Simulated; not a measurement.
# Cu2O4Li2, r2SCAN +U: a self-consistent calculation at fixed positions

Program: an electronic-structure code (development build), plane waves with its own PAW datasets. The cell is a known structure type with other elements put in, at an estimated volume. It was generated, and needn't be a real material.

## Input

Lengths are in Å, energies in eV and positions fractional. Keys for the starting density, mixing and convergence are left out.

```yaml
crystal:
  lattice:
    - [1.395956, 0.805958, 4.845696]
    - [-1.395957, 2.417874, 0.0]
    - [4.18787, -0.805958, -4.845696]
  atoms:
    - { symbol: Cu, position: [0.0, 0.5, 0.5], spin: 1.0 }
    - { symbol: Cu, position: [0.5, 0.5, 0.0], spin: 1.0 }
    - { symbol: O, position: [0.4836, 0.7582, 0.7582] }
    - { symbol: O, position: [0.9836, 0.7582, 0.2582] }
    - { symbol: O, position: [0.0164, 0.2418, 0.7418] }
    - { symbol: O, position: [0.5164, 0.2418, 0.2418] }
    - { symbol: Li, position: [0.0, 0.0, 0.0] }
    - { symbol: Li, position: [0.5, 0.0, 0.5] }
kpoints:
  mp_grid: { grid: [5, 7, 4], shift: [0.5, 0.5, 0.0] }
magnetization:
  spin_polarized: true
scf:
  occupations: { method: cold, width: 0.0393 }
hamiltonian:
  pseudopotentials: { kind: paw }
  xc: r2scan
  hubbard:
    projectors: all-electron-ortho-atomic
    sites: [{ species: Cu, l: d, u_eff: 5.4 }, { species: O, l: p, u_eff: 0.0 }]
    v: [{ species: [Cu, O], l: [d, p], v: 0.59, r_cut: 2.337 }]
basis:
  ecutwfc: 500
```

## Result

- Free energy: -15944.1732 eV per cell, -1993.0216 eV per atom (its zero depends on the PAW datasets)
- Energy extrapolated to zero smearing: -15944.1732 eV per cell
- Valence electrons: 68
- k-points at the start of the run: 71
- Spin: collinear
- Total spin moment of the cell: about 4.0 μB

Electrons near each atom are the smooth valence density's integral over a sphere (radii in Å: Cu 1.40, O 0.95, Li 1.40). The spheres may overlap, only waves up to 11 Å⁻¹ are summed, and the values aren't ionic charges. The spin moments are the program's own, from other spheres that don't overlap.

| Atom | Electrons | Spin moment, μB |
|---|---|---|
| Cu 1 | 19.64 | 1.01 |
| Cu 2 | 19.64 | 1.01 |
| O 3 | 5.74 | 0.46 |
| O 4 | 5.74 | 0.46 |
| O 5 | 5.74 | 0.46 |
| O 6 | 5.74 | 0.46 |
| Li 7 | 3.38 | 0.01 |
| Li 8 | 3.38 | 0.01 |

Long-wave Fourier components of the smooth valence density, as its integral over the cell times exp(-iG·r), in electrons:

| h k l | d, Å | Re | Im |
|---|---|---|---|
| 1 0 -1 | 4.846 | -32.1 | 0.00 |
| 2 0 -2 | 2.423 | 14.6 | 0.00 |
| 0 1 0 | 2.385 | -21.5 | 0.00 |
| 0 1 -2 | 2.385 | -21.5 | 0.00 |
| 1 0 1 | 2.385 | -21.5 | 0.00 |
| 1 1 -1 | 2.294 | 13.9 | 0.00 |
| 1 -1 1 | 2.294 | 13.9 | 0.00 |
| 0 0 2 | 2.294 | 13.9 | 0.00 |
| 1 -1 -1 | 2.013 | 37.7 | 0.00 |
| 1 1 -3 | 2.013 | 37.7 | 0.00 |
| 2 0 0 | 2.013 | 37.7 | 0.00 |
| 2 1 -2 | 1.859 | -15.7 | 0.00 |
| 2 -1 0 | 1.859 | -15.7 | 0.00 |
| 1 0 -3 | 1.859 | -15.7 | 0.00 |

This state isn't known to be the ground state.
